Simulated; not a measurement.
# Si2S2Hf2, a composed functional: a self-consistent calculation at fixed positions

Program: an electronic-structure code (development build), plane waves with its own PAW datasets. The cell is strained, with displaced atoms. It was generated, and needn't be a real material.

## Input

Lengths are in Å, energies in eV and positions fractional. Keys for the starting density, mixing and convergence are left out.

```yaml
crystal:
  lattice:
    - [3.542407, -0.005524, -0.006189]
    - [-0.005524, 3.578429, -0.001886]
    - [-0.014066, -0.004286, 8.119046]
  atoms:
    - { symbol: Si, position: [0.055341, 0.992126, 0.011065] }
    - { symbol: Si, position: [0.516833, 0.504476, 0.984384] }
    - { symbol: S, position: [0.013102, 0.456267, 0.641018] }
    - { symbol: S, position: [0.479971, 0.967724, 0.396769] }
    - { symbol: Hf, position: [0.049216, 0.47134, 0.274214] }
    - { symbol: Hf, position: [0.525563, 0.017909, 0.717688] }
kpoints:
  mp_grid: { grid: [5, 5, 3], shift: [0.0, 0.0, 0.5] }
magnetization:
  spin_polarized: false
scf:
  occupations: { method: fermi_dirac, width: 0.011 }
  lower_state_search: "off"
hamiltonian:
  pseudopotentials: { kind: paw }
  xc: { exchange: r2scan, correlation: pbe }
basis:
  ecutwfc: 500
```

## Result

- Free energy: -34558.7925 eV per cell, -5759.7988 eV per atom (its zero depends on the PAW datasets)
- Energy extrapolated to zero smearing: -34558.7919 eV per cell
- Valence electrons: 72
- k-points at the start of the run: 38
- Spin: not polarised

Electrons near each atom are the smooth valence density's integral over a sphere (radii in Å: Si 1.40, S 1.32, Hf 1.40). The spheres may overlap, only waves up to 11 Å⁻¹ are summed, and the values aren't ionic charges.

| Atom | Electrons |
|---|---|
| Si 1 | 3.60 |
| Si 2 | 3.58 |
| S 3 | 5.65 |
| S 4 | 5.58 |
| Hf 5 | 23.89 |
| Hf 6 | 24.07 |

Long-wave Fourier components of the smooth valence density, as the integral over the cell of the density times exp(-iG·r), in electrons:

| h k l | d, Å | Re | Im |
|---|---|---|---|
| 0 0 1 | 8.119 | -9.46 | 0.80 |
| 0 0 2 | 4.059 | -34.0 | -1.93 |
| 0 1 0 | 3.578 | 0.27 | -5.77 |
| 1 0 0 | 3.542 | -0.77 | -3.89 |
| 0 1 -1 | 3.276 | -1.30 | -30.3 |
| 0 1 1 | 3.273 | -1.63 | 32.4 |
| 1 0 -1 | 3.251 | 9.90 | 31.3 |
| 1 0 1 | 3.243 | -7.06 | -30.5 |
| 0 0 3 | 2.706 | 20.2 | 0.27 |
| 0 1 -2 | 2.686 | 2.30 | 11.8 |
| 0 1 2 | 2.683 | 0.48 | -2.39 |
| 1 0 -2 | 2.674 | -3.57 | -4.27 |
| 1 0 2 | 2.664 | 1.51 | 8.39 |
| 1 -1 0 | 2.521 | -31.2 | 8.43 |

This state isn't known to be the ground state.
